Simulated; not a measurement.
# K2Pt4, PBE: a self-consistent calculation at fixed positions

Program: an electronic-structure code (development build), plane waves with its own PAW datasets. The cell is a known structure type with other elements put in, then strained and with its atoms displaced. It was generated, and needn't be a real material.

## Input

Lengths are in Å, energies in eV and positions fractional. Keys for the starting density, mixing and convergence are left out.

```yaml
crystal:
  lattice:
    - [0.033708, 3.943716, 3.918312]
    - [3.970178, 0.000221, 3.951799]
    - [3.967293, 3.974317, 0.003107]
  atoms:
    - { symbol: K, position: [0.982539, 0.012529, 0.008737] }
    - { symbol: K, position: [0.236507, 0.237227, 0.235612] }
    - { symbol: Pt, position: [0.587804, 0.664281, 0.602383] }
    - { symbol: Pt, position: [0.07062, 0.711742, 0.608853] }
    - { symbol: Pt, position: [0.591446, 0.566496, 0.186667] }
    - { symbol: Pt, position: [0.610495, 0.095415, 0.661025] }
kpoints:
  mp_grid: { grid: [4, 4, 4], shift: [0.5, 0.0, 0.0] }
magnetization:
  spin_polarized: false
scf:
  occupations: { method: fermi_dirac }
  lower_state_search: "off"
hamiltonian:
  pseudopotentials: { kind: paw }
  xc: pbe
basis:
  ecutwfc: 420
```

## Result

- Free energy: -53167.4553 eV per cell, -8861.2426 eV per atom (its zero depends on the PAW datasets)
- Energy extrapolated to zero smearing: -53167.3925 eV per cell
- Valence electrons: 90
- k-points at the start of the run: 32
- Spin: not polarised

Electrons near each atom are the smooth valence density's integral over a sphere (radii in Å: K 1.40, Pt 1.40). The spheres may overlap, only waves up to 11 Å⁻¹ are summed, and the values aren't ionic charges.

| Atom | Electrons |
|---|---|
| K 1 | 7.97 |
| K 2 | 7.99 |
| Pt 3 | 16.91 |
| Pt 4 | 17.04 |
| Pt 5 | 16.90 |
| Pt 6 | 17.06 |

Long-wave Fourier components of the smooth valence density, as its integral over the cell times exp(-iG·r), in electrons:

| h k l | d, Å | Re | Im |
|---|---|---|---|
| 1 1 1 | 4.573 | -14.9 | -13.8 |
| 0 1 0 | 4.573 | -4.76 | 16.7 |
| 0 0 1 | 4.568 | -17.3 | 9.47 |
| 1 0 0 | 4.521 | -15.0 | 12.3 |
| 1 0 1 | 3.959 | -0.19 | -1.19 |
| 0 1 1 | 3.952 | -6.27 | -0.51 |
| 1 1 0 | 3.933 | 6.23 | 0.54 |
| 1 1 2 | 2.808 | 9.39 | -1.21 |
| 0 1 -1 | 2.801 | 10.1 | -21.1 |
| 1 2 1 | 2.801 | 5.80 | -0.91 |
| 1 -1 0 | 2.786 | 11.6 | -2.87 |
| 2 1 1 | 2.780 | 8.99 | 1.27 |
| 1 0 -1 | 2.775 | 10.6 | -3.35 |
| 1 0 2 | 2.394 | 19.0 | 9.02 |

This state isn't known to be the ground state.
